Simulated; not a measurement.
# Ga8Sr4, a composed functional: a self-consistent calculation at fixed positions

Program: an electronic-structure code (development build), plane waves with its own PAW datasets. The cell is a known structure type with other elements put in, at an estimated volume, with no exact symmetry. It was generated, and needn't be a real material.

## Input

Lengths are in Å, energies in eV and positions fractional. Keys for the starting density, mixing and convergence are left out.

```yaml
crystal:
  lattice:
    - [4.46460504, 0.0693501, -0.13263005]
    - [-2.17224428, 3.96438202, 0.17857247]
    - [-0.54380555, 0.53148013, 19.19481566]
  atoms:
    - { symbol: Ga, position: [0.343695, 0.641927, 0.16044] }
    - { symbol: Ga, position: [0.665026, 0.351839, 0.672737] }
    - { symbol: Ga, position: [0.323897, 0.661084, 0.339784] }
    - { symbol: Ga, position: [0.651108, 0.34931, 0.838756] }
    - { symbol: Sr, position: [0.013502, 0.985421, 0.997809] }
    - { symbol: Sr, position: [0.991087, 0.977321, 0.499803] }
    - { symbol: Ga, position: [0.365491, 0.673958, 0.613] }
    - { symbol: Ga, position: [0.686932, 0.287805, 0.12628] }
    - { symbol: Ga, position: [0.333408, 0.665323, 0.883319] }
    - { symbol: Ga, position: [0.660536, 0.323485, 0.388479] }
    - { symbol: Sr, position: [0.006178, 0.970977, 0.256642] }
    - { symbol: Sr, position: [0.982411, 0.969276, 0.752354] }
kpoints:
  mp_grid: { grid: [5, 5, 1], shift: [0.5, 0.0, 0.5] }
magnetization:
  spin_polarized: false
scf:
  occupations: { method: fermi_dirac }
  lower_state_search: "off"
hamiltonian:
  pseudopotentials: { kind: paw }
  xc:
    exchange: { pbe: { weight: 1.0, kappa: 0.471, mu: 0.2757 } }
    correlation: pbesol
basis:
  ecutwfc: 420
```

## Result

- Free energy: -44716.5677 eV per cell, -3726.3806 eV per atom (its zero depends on the PAW datasets)
- Energy extrapolated to zero smearing: -44716.4187 eV per cell
- Valence electrons: 144
- k-points at the start of the run: 13
- Spin: not polarised

Electrons near each atom are the smooth valence density's integral over a sphere (radii in Å: Ga 1.40, Sr 1.40). The spheres may overlap, only waves up to 11 Å⁻¹ are summed, and the values aren't ionic charges.

| Atom | Electrons |
|---|---|
| Ga 1 | 11.94 |
| Ga 2 | 11.95 |
| Ga 3 | 11.95 |
| Ga 4 | 11.95 |
| Sr 5 | 7.94 |
| Sr 6 | 7.95 |
| Ga 7 | 11.88 |
| Ga 8 | 11.92 |
| Ga 9 | 11.90 |
| Ga 10 | 11.89 |
| Sr 11 | 8.11 |
| Sr 12 | 8.12 |

Long-wave Fourier components of the smooth valence density, as its integral over the cell times exp(-iG·r), in electrons:

| h k l | d, Å | Re | Im |
|---|---|---|---|
| 0 0 1 | 19.147 | -0.49 | 0.20 |
| 0 0 2 | 9.573 | -18.2 | 2.12 |
| 0 0 3 | 6.382 | -2.65 | -1.48 |
| 0 0 4 | 4.787 | -40.1 | 3.50 |
| 0 1 0 | 3.993 | -17.5 | 2.64 |
| 0 1 1 | 3.954 | 4.00 | -3.93 |
| 1 0 0 | 3.948 | -19.3 | 1.32 |
| 1 0 -1 | 3.885 | 8.73 | 1.50 |
| 0 1 -1 | 3.865 | -3.00 | 0.69 |
| 1 0 1 | 3.848 | -6.19 | -3.40 |
| 1 -1 0 | 3.839 | -14.7 | -0.27 |
| 0 0 5 | 3.829 | -0.80 | 4.54 |
| 1 -1 -1 | 3.822 | -10.8 | -3.41 |
| 0 1 2 | 3.762 | 8.33 | 0.01 |

This state isn't known to be the ground state.
